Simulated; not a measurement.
# Cu2Sc2O4, r2SCAN +U: a self-consistent calculation at fixed positions

Program: an electronic-structure code (development build), plane waves with its own PAW datasets. The cell matches entry 4000157 of the Crystallography Open Database, at 1.003 times its volume per atom.

## Input

Lengths are in Å, energies in eV and positions fractional. Keys for the starting density, mixing and convergence are left out.

```yaml
crystal:
  lattice:
    - [3.2192005, 0.0, 0.0]
    - [-1.60960025, 2.78791191, 0.0]
    - [0.0, 0.0, 11.41928878]
  atoms:
    - { symbol: Cu, position: [0.3333, 0.6667, 0.25], spin: 1.0 }
    - { symbol: Cu, position: [0.6666, 0.3333, 0.75], spin: 1.0 }
    - { symbol: Sc, position: [0.0, 0.0, 0.0] }
    - { symbol: Sc, position: [0.0, 0.0, 0.5] }
    - { symbol: O, position: [0.3333, 0.6667, 0.08941] }
    - { symbol: O, position: [0.6666, 0.3333, 0.58941] }
    - { symbol: O, position: [0.3333, 0.6667, 0.41059] }
    - { symbol: O, position: [0.6667, 0.3334, 0.91059] }
kpoints:
  mp_grid: { grid: [6, 6, 2], shift: [0.0, 0.0, 0.5] }
magnetization:
  spin_polarized: true
scf:
  occupations: { method: fermi_dirac }
  lower_state_search: "off"
hamiltonian:
  pseudopotentials: { kind: paw }
  xc: r2scan
  hubbard:
    projectors: all-electron-ortho-atomic
    sites: [{ species: Cu, l: d, u_eff: 2.07 }]
total_charge: -1
basis:
  ecutwfc: 500
```

## Result

- Free energy: -19815.7434 eV per cell, -2476.9679 eV per atom (its zero depends on the PAW datasets)
- Energy extrapolated to zero smearing: -19815.6776 eV per cell
- Valence electrons: 85
- k-points at the start of the run: 36
- Spin: collinear, with every site's spin moment under 0.01 μB

Electrons near each atom are the smooth valence density's integral over a sphere (radii in Å: Cu 1.40, Sc 1.40, O 0.95). The spheres may overlap, only waves up to 11 Å⁻¹ are summed, and the values aren't ionic charges.

| Atom | Electrons |
|---|---|
| Cu 1 | 19.12 |
| Cu 2 | 19.12 |
| Sc 3 | 10.05 |
| Sc 4 | 10.06 |
| O 5 | 5.85 |
| O 6 | 5.85 |
| O 7 | 5.85 |
| O 8 | 5.85 |

Long-wave Fourier components of the smooth valence density, as its integral over the cell times exp(-iG·r), in electrons:

| h k l | d, Å | Re | Im |
|---|---|---|---|
| 0 0 2 | 5.710 | -7.16 | 0.00 |
| 0 0 4 | 2.855 | 30.0 | 0.00 |
| 0 1 0 | 2.788 | -10.9 | 0.00 |
| 1 0 0 | 2.788 | -10.9 | -0.01 |
| 1 -1 0 | 2.788 | -10.9 | -0.01 |
| 0 1 1 | 2.708 | 31.8 | 0.00 |
| 0 1 -1 | 2.708 | -31.8 | 0.00 |
| 1 0 1 | 2.708 | -31.8 | -0.01 |
| 1 0 -1 | 2.708 | 31.8 | 0.01 |
| 1 -1 1 | 2.708 | 31.8 | 0.01 |
| 1 -1 -1 | 2.708 | -31.8 | -0.01 |
| 0 1 2 | 2.505 | 20.5 | 0.00 |
| 0 1 -2 | 2.505 | 20.5 | 0.00 |
| 1 0 2 | 2.505 | 20.5 | 0.01 |

This state isn't known to be the ground state.
